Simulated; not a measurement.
# LuRbS2, a composed functional: a self-consistent calculation at fixed positions

Program: an electronic-structure code (development build), plane waves with its own PAW datasets. The cell is a known structure type with other elements put in, at an estimated volume. It was generated, and needn't be a real material.

## Input

Lengths are in Å, energies in eV and positions fractional. Keys for the starting density, mixing and convergence are left out.

```yaml
crystal:
  lattice:
    - [4.030613, 0.0, 0.0]
    - [-2.015307, 3.490619, 0.0]
    - [-2.015307, 1.16354, 7.440998]
  atoms:
    - { symbol: Lu, position: [0.5, 0.5, 0.5] }
    - { symbol: Rb, position: [0.0, 0.0, 0.0] }
    - { symbol: S, position: [0.23369, 0.76631, 0.70107] }
    - { symbol: S, position: [0.76631, 0.23369, 0.29893] }
kpoints:
  mp_grid: { grid: [5, 5, 3], shift: [0.5, 0.5, 0.0] }
magnetization:
  spin_polarized: false
scf:
  occupations: { method: cold, width: 0.0737 }
  lower_state_search: "off"
hamiltonian:
  pseudopotentials: { kind: paw }
  xc: { exchange: { rpw86: 0.66, rpbe: 0.34 }, correlation: vwn5 }
basis:
  ecutwfc: 420
```

## Result

- Free energy: -20070.0211 eV per cell, -5017.5053 eV per atom (its zero depends on the PAW datasets)
- Energy extrapolated to zero smearing: -20070.0211 eV per cell
- Valence electrons: 46
- k-points at the start of the run: 24
- Spin: not polarised

Electrons near each atom are the smooth valence density's integral over a sphere (radii in Å: Lu 1.40, Rb 1.40, S 1.32). The spheres may overlap, only waves up to 11 Å⁻¹ are summed, and the values aren't ionic charges.

| Atom | Electrons |
|---|---|
| Lu 1 | 22.75 |
| Rb 2 | 7.52 |
| S 3 | 5.47 |
| S 4 | 5.47 |

Long-wave Fourier components of the smooth valence density, as its integral over the cell times exp(-iG·r), in electrons:

| h k l | d, Å | Re | Im |
|---|---|---|---|
| 0 0 1 | 7.441 | -18.6 | 0.00 |
| 0 0 2 | 3.720 | 18.3 | 0.00 |
| 0 1 0 | 3.449 | -12.8 | 0.00 |
| 1 -1 -1 | 3.449 | -12.8 | 0.00 |
| 1 0 0 | 3.449 | -12.8 | 0.00 |
| 0 1 1 | 3.332 | 16.5 | 0.00 |
| 1 -1 0 | 3.332 | 16.5 | 0.00 |
| 1 0 -1 | 3.332 | 16.5 | 0.00 |
| 0 1 -1 | 2.959 | 26.1 | 0.00 |
| 1 -1 -2 | 2.959 | 26.1 | 0.00 |
| 1 0 1 | 2.959 | 26.1 | 0.00 |
| 0 1 2 | 2.750 | -10.3 | 0.00 |
| 1 0 -2 | 2.750 | -10.3 | 0.00 |
| 1 -1 1 | 2.750 | -10.3 | 0.00 |

This state isn't known to be the ground state.
